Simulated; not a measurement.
# Cu10Sr2, PBE: a self-consistent calculation at fixed positions

Program: an electronic-structure code (development build), plane waves with its own PAW datasets. The cell is disordered. It was generated, and needn't be a real material.

## Input

Lengths are in Å, energies in eV and positions fractional. Keys for the starting density, mixing and convergence are left out.

```yaml
crystal:
  lattice:
    - [5.61726, -0.557657, 0.43711]
    - [0.987245, 6.413777, -0.50892]
    - [-0.455688, -0.465071, 5.663128]
  atoms:
    - { symbol: Cu, position: [0.131456, 0.633235, 0.744961] }
    - { symbol: Cu, position: [0.455488, 0.885175, 0.579033] }
    - { symbol: Cu, position: [0.136493, 0.037225, 0.961939] }
    - { symbol: Cu, position: [0.810781, 0.506943, 0.341884] }
    - { symbol: Sr, position: [0.053587, 0.220452, 0.557561] }
    - { symbol: Sr, position: [0.606278, 0.401419, 0.897103] }
    - { symbol: Cu, position: [0.948805, 0.770661, 0.127977] }
    - { symbol: Cu, position: [0.120851, 0.410537, 0.035368] }
    - { symbol: Cu, position: [0.521966, 0.194006, 0.396193] }
    - { symbol: Cu, position: [0.419038, 0.812931, 0.134109] }
    - { symbol: Cu, position: [0.351397, 0.542687, 0.375215] }
    - { symbol: Cu, position: [0.876939, 0.84632, 0.555182] }
kpoints:
  mp_grid: { grid: [3, 3, 3], shift: [0.0, 0.5, 0.0] }
magnetization:
  spin_polarized: false
scf:
  occupations: { method: fermi_dirac }
  lower_state_search: "off"
hamiltonian:
  pseudopotentials: { kind: paw }
  xc: pbe
basis:
  ecutwfc: 420
```

## Result

- Free energy: -73336.3092 eV per cell, -6111.3591 eV per atom (its zero depends on the PAW datasets)
- Energy extrapolated to zero smearing: -73336.2297 eV per cell
- Valence electrons: 210
- k-points at the start of the run: 14
- Spin: not polarised

Electrons near each atom are the smooth valence density's integral over a sphere (radii in Å: Cu 1.40, Sr 1.40). The spheres may overlap, only waves up to 11 Å⁻¹ are summed, and the values aren't ionic charges.

| Atom | Electrons |
|---|---|
| Cu 1 | 18.67 |
| Cu 2 | 18.45 |
| Cu 3 | 18.47 |
| Cu 4 | 18.61 |
| Sr 5 | 8.29 |
| Sr 6 | 8.10 |
| Cu 7 | 18.57 |
| Cu 8 | 18.75 |
| Cu 9 | 18.45 |
| Cu 10 | 18.40 |
| Cu 11 | 18.66 |
| Cu 12 | 18.52 |

Long-wave Fourier components of the smooth valence density, as the integral over the cell of the density times exp(-iG·r), in electrons:

| h k l | d, Å | Re | Im |
|---|---|---|---|
| 0 1 0 | 6.407 | -10.9 | 36.2 |
| 1 0 0 | 5.655 | 13.0 | -27.0 |
| 0 0 1 | 5.617 | -11.5 | -23.9 |
| 0 1 -1 | 4.633 | -0.50 | -19.4 |
| 1 1 0 | 4.347 | -11.9 | 11.8 |
| 1 -1 0 | 4.140 | -13.8 | -9.76 |
| 1 0 1 | 4.013 | 44.2 | -9.05 |
| 1 0 -1 | 3.958 | 20.8 | -44.1 |
| 0 1 1 | 3.906 | -2.31 | 15.4 |
| 1 1 -1 | 3.627 | 8.61 | -24.1 |
| 1 -1 1 | 3.542 | -1.41 | -2.73 |
| 1 1 1 | 3.275 | -1.63 | -15.7 |
| 0 2 0 | 3.203 | 3.34 | 19.5 |
| 1 -1 -1 | 3.156 | 14.8 | 2.44 |

This state isn't known to be the ground state.
